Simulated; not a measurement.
# CoHfF6, a composed functional: a self-consistent calculation at fixed positions

Program: an electronic-structure code (development build), plane waves with its own PAW datasets. The cell is a known structure type with other elements put in, then strained and with its atoms displaced. It was generated, and needn't be a real material.

## Input

Lengths are in Å, energies in eV and positions fractional. Keys for the starting density, mixing and convergence are left out.

```yaml
crystal:
  lattice:
    - [5.526504, 0.038813, -0.034983]
    - [-2.729639, 4.701478, 0.072337]
    - [-2.781877, 1.60822, 4.7311]
  atoms:
    - { symbol: Co, position: [0.046628, 0.966204, 0.059947] }
    - { symbol: Hf, position: [0.541172, 0.537881, 0.489358] }
    - { symbol: F, position: [0.117984, 0.229784, 0.255804] }
    - { symbol: F, position: [0.729828, 0.60563, 0.277849] }
    - { symbol: F, position: [0.364812, 0.853892, 0.213644] }
    - { symbol: F, position: [0.822772, 0.714556, 0.74634] }
    - { symbol: F, position: [0.236466, 0.305135, 0.786997] }
    - { symbol: F, position: [0.668185, 0.134585, 0.741823] }
kpoints:
  mp_grid: { grid: [4, 4, 4], shift: [0.5, 0.5, 0.0] }
magnetization:
  spin_polarized: false
scf:
  occupations: { method: fermi_dirac }
  lower_state_search: "off"
hamiltonian:
  pseudopotentials: { kind: paw }
  xc: { exchange: { rpbe: 0.68, slater: 0.32 }, correlation: vwn5 }
basis:
  ecutwfc: 420
```

## Result

- Free energy: -25712.0645 eV per cell, -3214.0081 eV per atom (its zero depends on the PAW datasets)
- Energy extrapolated to zero smearing: -25711.9571 eV per cell
- Valence electrons: 85
- k-points at the start of the run: 32
- Spin: not polarised

Electrons near each atom are the smooth valence density's integral over a sphere (radii in Å: Co 1.39, Hf 1.40, F 0.96). The spheres may overlap, only waves up to 11 Å⁻¹ are summed, and the values aren't ionic charges.

| Atom | Electrons |
|---|---|
| Co 1 | 16.66 |
| Hf 2 | 24.96 |
| F 3 | 6.69 |
| F 4 | 6.88 |
| F 5 | 6.82 |
| F 6 | 6.85 |
| F 7 | 6.69 |
| F 8 | 6.69 |

Long-wave Fourier components of the smooth valence density, as the integral over the cell of the density times exp(-iG·r), in electrons:

| h k l | d, Å | Re | Im |
|---|---|---|---|
| 0 0 1 | 4.694 | -6.49 | -6.54 |
| 1 0 0 | 4.543 | -6.54 | 3.26 |
| 1 -1 -1 | 4.523 | -7.61 | 0.20 |
| 0 1 0 | 4.444 | -5.83 | 5.78 |
| 1 0 -1 | 3.964 | 39.5 | -9.33 |
| 0 1 1 | 3.963 | 40.8 | -5.19 |
| 1 -1 0 | 3.891 | 39.0 | -6.93 |
| 1 -1 -2 | 2.857 | 22.1 | -6.10 |
| 1 0 1 | 2.839 | 18.6 | -13.7 |
| 0 1 -1 | 2.791 | 20.9 | 0.33 |
| 2 -1 -1 | 2.763 | 12.2 | -8.09 |
| 1 1 0 | 2.751 | 13.2 | -15.2 |
| 1 -2 -1 | 2.717 | 15.2 | 1.40 |
| 0 1 2 | 2.444 | -2.76 | -6.33 |

This state isn't known to be the ground state. Spin polarisation was switched off, and a magnetic state may lie much lower.
